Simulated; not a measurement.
# Hg2Br2Se2, PBE: a self-consistent calculation at fixed positions

Program: an electronic-structure code (development build), plane waves with its own PAW datasets. The cell is a known structure type with other elements put in, at an estimated volume. It was generated, and needn't be a real material.

## Input

Lengths are in Å, energies in eV and positions fractional. Keys for the starting density, mixing and convergence are left out.

```yaml
crystal:
  lattice:
    - [6.392402, 0.0, 0.0]
    - [0.0, 4.38131, 0.0]
    - [-0.207676, 0.0, 8.9449]
  atoms:
    - { symbol: Hg, position: [0.049, 0.25, 0.202] }
    - { symbol: Hg, position: [0.951, 0.75, 0.798] }
    - { symbol: Br, position: [0.737, 0.25, 0.027] }
    - { symbol: Br, position: [0.263, 0.75, 0.973] }
    - { symbol: Se, position: [0.351, 0.25, 0.364] }
    - { symbol: Se, position: [0.649, 0.75, 0.636] }
kpoints:
  mp_grid: { grid: [3, 4, 2], shift: [0.5, 0.5, 0.5] }
magnetization:
  spin_polarized: false
scf:
  occupations: { method: fermi_dirac }
  lower_state_search: "off"
hamiltonian:
  pseudopotentials: { kind: paw }
  xc: pbe
basis:
  ecutwfc: 420
```

## Result

- Free energy: -44130.7573 eV per cell, -7355.1262 eV per atom (its zero depends on the PAW datasets)
- Energy extrapolated to zero smearing: -44130.6344 eV per cell
- Valence electrons: 86
- k-points at the start of the run: 6
- Spin: not polarised

Electrons near each atom are the smooth valence density's integral over a sphere (radii in Å: Hg 1.40, Br 1.40, Se 1.40). The spheres may overlap, only waves up to 11 Å⁻¹ are summed, and the values aren't ionic charges.

| Atom | Electrons |
|---|---|
| Hg 1 | 18.59 |
| Hg 2 | 18.59 |
| Br 3 | 6.03 |
| Br 4 | 6.03 |
| Se 5 | 14.78 |
| Se 6 | 14.78 |

Long-wave Fourier components of the smooth valence density, as its integral over the cell times exp(-iG·r), in electrons:

| h k l | d, Å | Re | Im |
|---|---|---|---|
| 0 0 1 | 8.945 | 3.70 | 0.00 |
| 1 0 0 | 6.391 | 15.6 | 0.00 |
| 1 0 -1 | 5.258 | 44.2 | 0.00 |
| 1 0 1 | 5.144 | -5.37 | 0.00 |
| 0 0 2 | 4.472 | -20.8 | 0.00 |
| 0 1 1 | 3.935 | -48.8 | 0.00 |
| 0 1 -1 | 3.935 | 48.8 | 0.00 |
| 1 0 -2 | 3.705 | -38.2 | 0.00 |
| 1 0 2 | 3.625 | -3.85 | 0.00 |
| 1 1 0 | 3.614 | -20.5 | 0.00 |
| 1 -1 0 | 3.614 | 20.5 | 0.00 |
| 1 1 -1 | 3.366 | 30.8 | 0.00 |
| 1 -1 -1 | 3.366 | -30.8 | 0.00 |
| 1 1 1 | 3.335 | 2.20 | 0.00 |

This state isn't known to be the ground state.
